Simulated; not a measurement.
# Pt3S4Rb2, a composed functional: a self-consistent calculation at fixed positions

Program: an electronic-structure code (development build), plane waves with its own PAW datasets. The cell is a known structure type with other elements put in, then strained and with its atoms displaced. It was generated, and needn't be a real material.

## Input

Lengths are in Å, energies in eV and positions fractional. Keys for the starting density, mixing and convergence are left out.

```yaml
crystal:
  lattice:
    - [-5.375658, -0.032012, 3.144804]
    - [5.344659, 0.005948, 3.09212]
    - [0.008269, 6.765245, 3.090725]
  atoms:
    - { symbol: Pt, position: [0.022412, 0.014304, 0.016429] }
    - { symbol: S, position: [0.746185, 0.037986, 0.210064] }
    - { symbol: S, position: [0.238688, 0.912379, 0.800631] }
    - { symbol: S, position: [0.961931, 0.287342, 0.767056] }
    - { symbol: S, position: [0.107574, 0.803439, 0.235426] }
    - { symbol: Pt, position: [0.975753, 0.525697, 0.991195] }
    - { symbol: Pt, position: [0.559265, 0.0234, 0.976031] }
    - { symbol: Rb, position: [0.628893, 0.656728, 0.703896] }
    - { symbol: Rb, position: [0.345127, 0.300302, 0.317482] }
kpoints:
  mp_grid: { grid: [4, 4, 3], shift: [0.5, 0.0, 0.5] }
magnetization:
  spin_polarized: false
scf:
  occupations: { method: fermi_dirac, width: 0.0109 }
  lower_state_search: "off"
hamiltonian:
  pseudopotentials: { kind: paw }
  xc: { exchange: { rpw86: 0.49, b88: 0.51 }, correlation: lyp }
basis:
  ecutwfc: 420
```

## Result

- Free energy: -47936.8055 eV per cell, -5326.3117 eV per atom (its zero depends on the PAW datasets)
- Energy extrapolated to zero smearing: -47936.8055 eV per cell
- Valence electrons: 96
- k-points at the start of the run: 24
- Spin: not polarised

Electrons near each atom are the smooth valence density's integral over a sphere (radii in Å: Pt 1.40, S 1.32, Rb 1.40). The spheres may overlap, only waves up to 11 Å⁻¹ are summed, and the values aren't ionic charges.

| Atom | Electrons |
|---|---|
| Pt 1 | 17.60 |
| S 2 | 5.84 |
| S 3 | 5.97 |
| S 4 | 5.62 |
| S 5 | 5.53 |
| Pt 6 | 17.27 |
| Pt 7 | 17.28 |
| Rb 8 | 7.45 |
| Rb 9 | 7.47 |

Long-wave Fourier components of the smooth valence density, as its integral over the cell times exp(-iG·r), in electrons:

| h k l | d, Å | Re | Im |
|---|---|---|---|
| 0 0 1 | 6.778 | 46.9 | 1.85 |
| 1 -1 0 | 5.360 | -8.14 | -2.69 |
| 1 0 0 | 5.046 | 15.5 | 3.14 |
| 1 0 1 | 5.009 | 13.4 | 3.45 |
| 0 1 0 | 4.997 | 17.8 | -0.68 |
| 0 1 1 | 4.985 | 13.2 | -4.53 |
| 1 -1 -1 | 4.219 | -14.6 | 3.35 |
| 1 -1 1 | 4.190 | -20.3 | -6.58 |
| 1 0 -1 | 3.487 | 20.1 | 7.09 |
| 0 1 -1 | 3.463 | 19.2 | 3.64 |
| 1 0 2 | 3.451 | 17.8 | 0.74 |
| 0 1 2 | 3.451 | 14.9 | -1.93 |
| 0 0 2 | 3.389 | 16.4 | 3.94 |
| 1 1 1 | 3.118 | 7.32 | -0.41 |

This state isn't known to be the ground state.
